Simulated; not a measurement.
# P2Li6, r2SCAN: a self-consistent calculation at fixed positions

Program: an electronic-structure code (development build), plane waves with its own PAW datasets. The cell matches entry 1010290 of the Crystallography Open Database, at 1.018 times its volume per atom.

## Input

Lengths are in Å, energies in eV and positions fractional. Keys for the starting density, mixing and convergence are left out.

```yaml
crystal:
  lattice:
    - [2.144426, 3.714252, 0.0]
    - [-2.144426, 3.714252, 0.0]
    - [0.0, 0.0, 7.623171]
  atoms:
    - { symbol: P, position: [0.3333, 0.3334, 0.25] }
    - { symbol: P, position: [0.6666, 0.6667, 0.75] }
    - { symbol: Li, position: [0.0, 0.0, 0.25] }
    - { symbol: Li, position: [0.0, 0.0, 0.75] }
    - { symbol: Li, position: [0.3333, 0.3334, 0.583] }
    - { symbol: Li, position: [0.6666, 0.6667, 0.083] }
    - { symbol: Li, position: [0.3333, 0.3334, 0.917] }
    - { symbol: Li, position: [0.6667, 0.6667, 0.417] }
kpoints:
  mp_grid: { grid: [5, 5, 3], shift: [0.0, 0.0, 0.5] }
magnetization:
  spin_polarized: false
scf:
  occupations: { method: fermi_dirac, width: 0.0354 }
  lower_state_search: "off"
hamiltonian:
  pseudopotentials: { kind: paw }
  xc: r2scan
basis:
  ecutwfc: 500
```

## Result

- Free energy: -2755.4945 eV per cell, -344.4368 eV per atom (its zero depends on the PAW datasets)
- Energy extrapolated to zero smearing: -2755.4945 eV per cell
- Valence electrons: 28
- k-points at the start of the run: 38
- Spin: not polarised

Electrons near each atom are the smooth valence density's integral over a sphere (radii in Å: P 1.39, Li 1.40). The spheres may overlap, only waves up to 11 Å⁻¹ are summed, and the values aren't ionic charges.

| Atom | Electrons |
|---|---|
| P 1 | 4.52 |
| P 2 | 4.52 |
| Li 3 | 2.89 |
| Li 4 | 2.89 |
| Li 5 | 2.72 |
| Li 6 | 2.72 |
| Li 7 | 2.72 |
| Li 8 | 2.72 |

Long-wave Fourier components of the smooth valence density, as its integral over the cell times exp(-iG·r), in electrons:

| h k l | d, Å | Re | Im |
|---|---|---|---|
| 0 0 2 | 3.812 | -5.81 | 0.00 |
| 0 1 0 | 3.714 | -2.81 | 0.00 |
| 1 0 0 | 3.714 | -2.81 | 0.00 |
| 1 1 0 | 3.714 | -2.81 | 0.00 |
| 0 1 1 | 3.339 | -0.63 | 0.00 |
| 0 1 -1 | 3.339 | 0.63 | 0.00 |
| 1 0 1 | 3.339 | -0.63 | 0.00 |
| 1 0 -1 | 3.339 | 0.63 | 0.00 |
| 1 1 1 | 3.339 | 0.63 | 0.00 |
| 1 1 -1 | 3.339 | -0.63 | 0.00 |
| 0 1 2 | 2.660 | -4.00 | 0.00 |
| 0 1 -2 | 2.660 | -4.00 | 0.00 |
| 1 0 2 | 2.660 | -4.00 | 0.00 |
| 1 0 -2 | 2.660 | -4.00 | 0.00 |

This state isn't known to be the ground state.
